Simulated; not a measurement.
# In2CdTe4, a composed functional: a self-consistent calculation at fixed positions

Program: an electronic-structure code (development build), plane waves with its own PAW datasets. The cell is a known structure type with other elements put in, at an estimated volume. It was generated, and needn't be a real material.

## Input

Lengths are in Å, energies in eV and positions fractional. Keys for the starting density, mixing and convergence are left out.

```yaml
crystal:
  lattice:
    - [0.0, 6.259475, 0.0]
    - [6.259475, 0.0, 0.0]
    - [3.129738, 3.129738, -6.25743]
  atoms:
    - { symbol: In, position: [0.5, 0.5, 0.0] }
    - { symbol: In, position: [0.75, 0.25, 0.5] }
    - { symbol: Cd, position: [0.0, 0.0, 0.0] }
    - { symbol: Te, position: [0.375, 0.375, 0.75] }
    - { symbol: Te, position: [0.625, 0.125, 0.25] }
    - { symbol: Te, position: [0.875, 0.875, 0.75] }
    - { symbol: Te, position: [0.125, 0.625, 0.25] }
kpoints:
  mp_grid: { grid: [3, 3, 3], shift: [0.0, 0.0, 0.0] }
magnetization:
  spin_polarized: false
scf:
  occupations: { method: fermi_dirac }
  lower_state_search: "off"
hamiltonian:
  pseudopotentials: { kind: paw }
  xc:
    exchange: { pbe: { weight: 1.0, kappa: 1.044, mu: 0.259 } }
    correlation: pbe
basis:
  ecutwfc: 420
```

## Result

- Free energy: -47642.3573 eV per cell, -6806.0510 eV per atom (its zero depends on the PAW datasets)
- Energy extrapolated to zero smearing: -47642.3571 eV per cell
- Valence electrons: 110
- k-points at the start of the run: 6
- Spin: not polarised

Electrons near each atom are the smooth valence density's integral over a sphere (radii in Å: In 1.40, Cd 1.40, Te 1.40). The spheres may overlap, only waves up to 11 Å⁻¹ are summed, and the values aren't ionic charges.

| Atom | Electrons |
|---|---|
| In 1 | 11.57 |
| In 2 | 11.58 |
| Cd 3 | 18.87 |
| Te 4 | 14.23 |
| Te 5 | 14.23 |
| Te 6 | 14.23 |
| Te 7 | 14.23 |

Long-wave Fourier components of the smooth valence density, as its integral over the cell times exp(-iG·r), in electrons:

| h k l | d, Å | Re | Im |
|---|---|---|---|
| 0 0 1 | 6.257 | 17.9 | 0.00 |
| 0 1 0 | 5.598 | 6.78 | -10.7 |
| 0 1 1 | 5.598 | 6.78 | 10.7 |
| 1 0 0 | 5.598 | 6.78 | 10.7 |
| 1 0 1 | 5.598 | 6.78 | -10.7 |
| 1 1 1 | 4.426 | 16.2 | 0.00 |
| 1 -1 0 | 4.426 | 16.2 | 0.00 |
| 1 1 2 | 3.614 | 32.4 | -43.6 |
| 1 -1 1 | 3.614 | 32.4 | 43.6 |
| 1 -1 -1 | 3.614 | 32.4 | -43.6 |
| 1 1 0 | 3.614 | 32.4 | 43.6 |
| 0 1 2 | 3.471 | 6.27 | -8.29 |
| 0 1 -1 | 3.471 | 6.27 | 8.29 |
| 1 0 2 | 3.471 | 6.27 | 8.29 |

This state isn't known to be the ground state.
